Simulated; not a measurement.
# H4Si4Ga4Ca4, PBE: a self-consistent calculation at fixed positions

Program: an electronic-structure code (development build), plane waves with its own PAW datasets. The cell is strained, with displaced atoms. It was generated, and needn't be a real material.

## Input

Lengths are in Å, energies in eV and positions fractional. Keys for the starting density, mixing and convergence are left out.

```yaml
crystal:
  lattice:
    - [6.424322, 3.762026, 0.033101]
    - [-4.021629, 7.071549, 0.089206]
    - [-0.006695, 0.056093, 4.773041]
  atoms:
    - { symbol: H, position: [0.326454, 0.516483, 0.933494] }
    - { symbol: H, position: [0.332175, 0.998701, 0.924727] }
    - { symbol: H, position: [0.824934, 0.258988, 0.917072] }
    - { symbol: H, position: [0.818954, 0.74362, 0.929073] }
    - { symbol: Si, position: [0.156513, 0.258677, 0.431815] }
    - { symbol: Si, position: [0.166537, 0.741157, 0.441556] }
    - { symbol: Si, position: [0.66239, 0.984366, 0.430142] }
    - { symbol: Si, position: [0.671659, 0.496696, 0.438896] }
    - { symbol: Ga, position: [0.334027, 0.510654, 0.554137] }
    - { symbol: Ga, position: [0.33809, 0.004082, 0.561417] }
    - { symbol: Ga, position: [0.828648, 0.252817, 0.568262] }
    - { symbol: Ga, position: [0.831489, 0.762393, 0.552748] }
    - { symbol: Ca, position: [0.996954, 0.003179, 0.000461] }
    - { symbol: Ca, position: [0.997444, 0.501917, 0.002154] }
    - { symbol: Ca, position: [0.502924, 0.232602, 0.986953] }
    - { symbol: Ca, position: [0.500835, 0.755177, 0.004867] }
kpoints:
  mp_grid: { grid: [3, 3, 4], shift: [0.5, 0.5, 0.0] }
magnetization:
  spin_polarized: false
scf:
  occupations: { method: fermi_dirac }
  lower_state_search: "off"
hamiltonian:
  pseudopotentials: { kind: paw }
  xc: pbe
basis:
  ecutwfc: 420
```

## Result

- Free energy: -25011.3981 eV per cell, -1563.2124 eV per atom (its zero depends on the PAW datasets)
- Energy extrapolated to zero smearing: -25011.3907 eV per cell
- Valence electrons: 112
- k-points at the start of the run: 19
- Spin: not polarised

Electrons near each atom are the smooth valence density's integral over a sphere (radii in Å: H 0.66, Si 1.40, Ga 1.40, Ca 1.40). The spheres may overlap, only waves up to 11 Å⁻¹ are summed, and the values aren't ionic charges.

| Atom | Electrons |
|---|---|
| H 1 | 0.65 |
| H 2 | 0.68 |
| H 3 | 0.68 |
| H 4 | 0.66 |
| Si 5 | 3.28 |
| Si 6 | 3.35 |
| Si 7 | 3.41 |
| Si 8 | 3.30 |
| Ga 9 | 12.23 |
| Ga 10 | 12.19 |
| Ga 11 | 12.29 |
| Ga 12 | 12.27 |
| Ca 13 | 8.38 |
| Ca 14 | 8.42 |
| Ca 15 | 8.39 |
| Ca 16 | 8.42 |

Long-wave Fourier components of the smooth valence density, as its integral over the cell times exp(-iG·r), in electrons:

| h k l | d, Å | Re | Im |
|---|---|---|---|
| 0 1 0 | 8.133 | 1.51 | 0.84 |
| 1 0 0 | 7.444 | -0.67 | 1.12 |
| 1 1 0 | 5.526 | -0.80 | 0.33 |
| 1 -1 0 | 5.457 | -2.05 | 1.39 |
| 0 0 1 | 4.772 | -16.8 | 13.8 |
| 0 1 1 | 4.155 | 2.27 | -0.05 |
| 0 1 -1 | 4.077 | -0.91 | -1.56 |
| 0 2 0 | 4.066 | 0.17 | -1.09 |
| 1 0 1 | 4.034 | 0.10 | -0.47 |
| 1 0 -1 | 4.001 | 0.95 | 0.72 |
| 2 0 0 | 3.722 | 0.36 | 31.1 |
| 1 1 1 | 3.651 | -1.01 | 0.04 |
| 1 -1 -1 | 3.607 | -1.64 | 0.60 |
| 1 2 0 | 3.588 | -3.07 | -28.8 |

This state isn't known to be the ground state.
